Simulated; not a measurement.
# O, r2SCAN: a self-consistent calculation at fixed positions

Program: an electronic-structure code (development build), plane waves with its own PAW datasets. The system is an isolated atom, molecule or cluster in a periodic box.

## Input

Lengths are in Å, energies in eV and positions fractional. Keys for the starting density, mixing and convergence are left out.

```yaml
crystal:
  lattice:
    - [9.171161, 0.0, 0.0]
    - [0.0, 10.868496, 0.0]
    - [0.0, 0.0, 11.942212]
  atoms:
    - { symbol: O, position: [0.496627, 0.919648, 0.827709] }
kpoints:
  mp_grid: { grid: [1, 1, 1], shift: [0.0, 0.0, 0.0] }
magnetization:
  spin_polarized: false
scf:
  occupations: { method: gaussian, width: 0.0726 }
  lower_state_search: "off"
hamiltonian:
  pseudopotentials: { kind: paw }
  xc: r2scan
basis:
  ecutwfc: 500
```

## Result

- Free energy: -560.3743 eV per cell, -560.3743 eV per atom (its zero depends on the PAW datasets)
- Energy extrapolated to zero smearing: -560.3183 eV per cell
- Valence electrons: 6
- k-points at the start of the run: 1
- Spin: not polarised

Electrons near each atom are the smooth valence density's integral over a sphere (radii in Å: O 0.95). The spheres may overlap, only waves up to 11 Å⁻¹ are summed, and the values aren't ionic charges.

| Atom | Electrons |
|---|---|
| O 1 | 5.02 |

Long-wave Fourier components of the smooth valence density, as its integral over the cell times exp(-iG·r), in electrons:

| h k l | d, Å | Re | Im |
|---|---|---|---|
| 0 0 1 | 11.942 | 2.75 | 5.17 |
| 0 1 0 | 10.868 | 5.10 | 2.82 |
| 1 0 0 | 9.171 | -5.75 | -0.12 |
| 0 1 1 | 8.038 | -0.09 | 5.68 |
| 0 1 -1 | 8.038 | 4.76 | -3.10 |
| 1 0 1 | 7.274 | -2.53 | -5.02 |
| 1 0 -1 | 7.274 | -2.74 | 4.90 |
| 1 1 0 | 7.009 | -4.83 | -2.81 |
| 1 -1 0 | 7.009 | -4.95 | 2.60 |
| 1 1 1 | 6.045 | 0.21 | -5.45 |
| 1 1 -1 | 6.045 | -4.64 | 2.88 |
| 1 -1 1 | 6.045 | -4.51 | -3.08 |
| 1 -1 -1 | 6.045 | -0.03 | 5.46 |
| 0 0 2 | 5.971 | -3.05 | 4.51 |

This state isn't known to be the ground state.
